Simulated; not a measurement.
# NiSbDy, PBE: a self-consistent calculation at fixed positions

Program: an electronic-structure code (development build), plane waves with its own PAW datasets. The cell matches entry 1524279 of the Crystallography Open Database, at 1.030 times its volume per atom.

## Input

Lengths are in Å, energies in eV and positions fractional. Keys for the starting density, mixing and convergence are left out.

```yaml
crystal:
  lattice:
    - [0.0, 3.184707, 3.184707]
    - [3.184707, 0.0, 3.184707]
    - [3.184707, 3.184707, 0.0]
  atoms:
    - { symbol: Ni, position: [0.25, 0.25, 0.25] }
    - { symbol: Sb, position: [0.0, 0.0, 0.0] }
    - { symbol: Dy, position: [0.5, 0.5, 0.5] }
kpoints:
  mp_grid: { grid: [5, 5, 5], shift: [0.0, 0.0, 0.0] }
magnetization:
  spin_polarized: false
scf:
  occupations: { method: fermi_dirac }
  lower_state_search: "off"
hamiltonian:
  pseudopotentials: { kind: paw }
  xc: pbe
basis:
  ecutwfc: 420
```

## Result

- Free energy: -22928.2873 eV per cell, -7642.7624 eV per atom (its zero depends on the PAW datasets)
- Energy extrapolated to zero smearing: -22927.8850 eV per cell
- Valence electrons: 53
- k-points at the start of the run: 10
- Spin: not polarised

Electrons near each atom are the smooth valence density's integral over a sphere (radii in Å: Ni 1.38, Sb 1.40, Dy 1.40). The spheres may overlap, only waves up to 11 Å⁻¹ are summed, and the values aren't ionic charges.

| Atom | Electrons |
|---|---|
| Ni 1 | 17.71 |
| Sb 2 | 13.25 |
| Dy 3 | 18.01 |

Long-wave Fourier components of the smooth valence density, as its integral over the cell times exp(-iG·r), in electrons:

| h k l | d, Å | Re | Im |
|---|---|---|---|
| 1 1 1 | 3.677 | -4.04 | 14.9 |
| 0 1 0 | 3.677 | -4.04 | -14.9 |
| 1 0 0 | 3.677 | -4.04 | -14.9 |
| 0 0 1 | 3.677 | -4.04 | -14.9 |
| 0 1 1 | 3.185 | 8.48 | 0.00 |
| 1 0 1 | 3.185 | 8.48 | 0.00 |
| 1 1 0 | 3.185 | 8.48 | 0.00 |
| 1 1 2 | 2.252 | 28.0 | 0.00 |
| 1 2 1 | 2.252 | 28.0 | 0.00 |
| 1 -1 0 | 2.252 | 28.0 | 0.00 |
| 2 1 1 | 2.252 | 28.0 | 0.00 |
| 0 1 -1 | 2.252 | 28.0 | 0.00 |
| 1 0 -1 | 2.252 | 28.0 | 0.00 |
| 1 2 2 | 1.921 | -2.69 | -10.0 |

This state isn't known to be the ground state.
